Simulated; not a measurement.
# GdOs2Ge2, PBE: a self-consistent calculation at fixed positions

Program: an electronic-structure code (development build), plane waves with its own PAW datasets. The cell is a known structure type with other elements put in, then strained and with its atoms displaced. It was generated, and needn't be a real material.

## Input

Lengths are in Å, energies in eV and positions fractional. Keys for the starting density, mixing and convergence are left out.

```yaml
crystal:
  lattice:
    - [0.009061, 4.343255, -0.018418]
    - [4.314437, 0.009061, -0.030456]
    - [2.197434, 2.197738, -5.088694]
  atoms:
    - { symbol: Gd, position: [0.997302, 0.979328, 0.036564] }
    - { symbol: Os, position: [0.74654, 0.249836, 0.450638] }
    - { symbol: Os, position: [0.171647, 0.703831, 0.528125] }
    - { symbol: Ge, position: [0.382358, 0.297646, 0.263131] }
    - { symbol: Ge, position: [0.64937, 0.634125, 0.745847] }
kpoints:
  mp_grid: { grid: [5, 5, 4], shift: [0.0, 0.0, 0.5] }
magnetization:
  spin_polarized: true
scf:
  occupations: { method: gaussian, width: 0.0177 }
hamiltonian:
  pseudopotentials: { kind: paw }
  xc: pbe
basis:
  ecutwfc: 420
```

## Result

- Free energy: -40690.9355 eV per cell, -8138.1871 eV per atom (its zero depends on the PAW datasets)
- Energy extrapolated to zero smearing: -40690.9352 eV per cell
- Valence electrons: 78
- k-points at the start of the run: 50
- Spin: collinear
- Total spin moment of the cell: about 7.0 μB

Electrons near each atom are the smooth valence density's integral over a sphere (radii in Å: Gd 1.40, Os 1.40, Ge 1.40). The spheres may overlap, only waves up to 11 Å⁻¹ are summed, and the values aren't ionic charges. The spin moments are the program's own, from other spheres that don't overlap.

| Atom | Electrons | Spin moment, μB |
|---|---|---|
| Gd 1 | 15.69 | 6.92 |
| Os 2 | 15.03 | -0.02 |
| Os 3 | 15.10 | 0.00 |
| Ge 4 | 13.68 | -0.01 |
| Ge 5 | 13.68 | 0.00 |

Long-wave Fourier components of the smooth valence density, as its integral over the cell times exp(-iG·r), in electrons:

| h k l | d, Å | Re | Im |
|---|---|---|---|
| 0 0 1 | 5.064 | -12.6 | -4.95 |
| 1 0 1 | 4.004 | -2.85 | -0.66 |
| 0 1 1 | 3.989 | -8.01 | -5.27 |
| 1 0 0 | 3.979 | 3.28 | 3.06 |
| 0 1 0 | 3.949 | -1.36 | -1.16 |
| 1 1 1 | 3.067 | 12.9 | -7.72 |
| 1 -1 0 | 3.054 | 10.3 | -9.25 |
| 0 1 2 | 2.677 | 24.4 | 0.14 |
| 1 0 2 | 2.676 | 18.0 | -7.66 |
| 1 0 -1 | 2.655 | 15.7 | -0.17 |
| 1 1 2 | 2.642 | 26.0 | 5.46 |
| 0 1 -1 | 2.641 | 30.1 | 7.55 |
| 1 -1 -1 | 2.620 | 26.5 | 0.97 |
| 1 -1 1 | 2.611 | 19.1 | 1.36 |

This state isn't known to be the ground state.
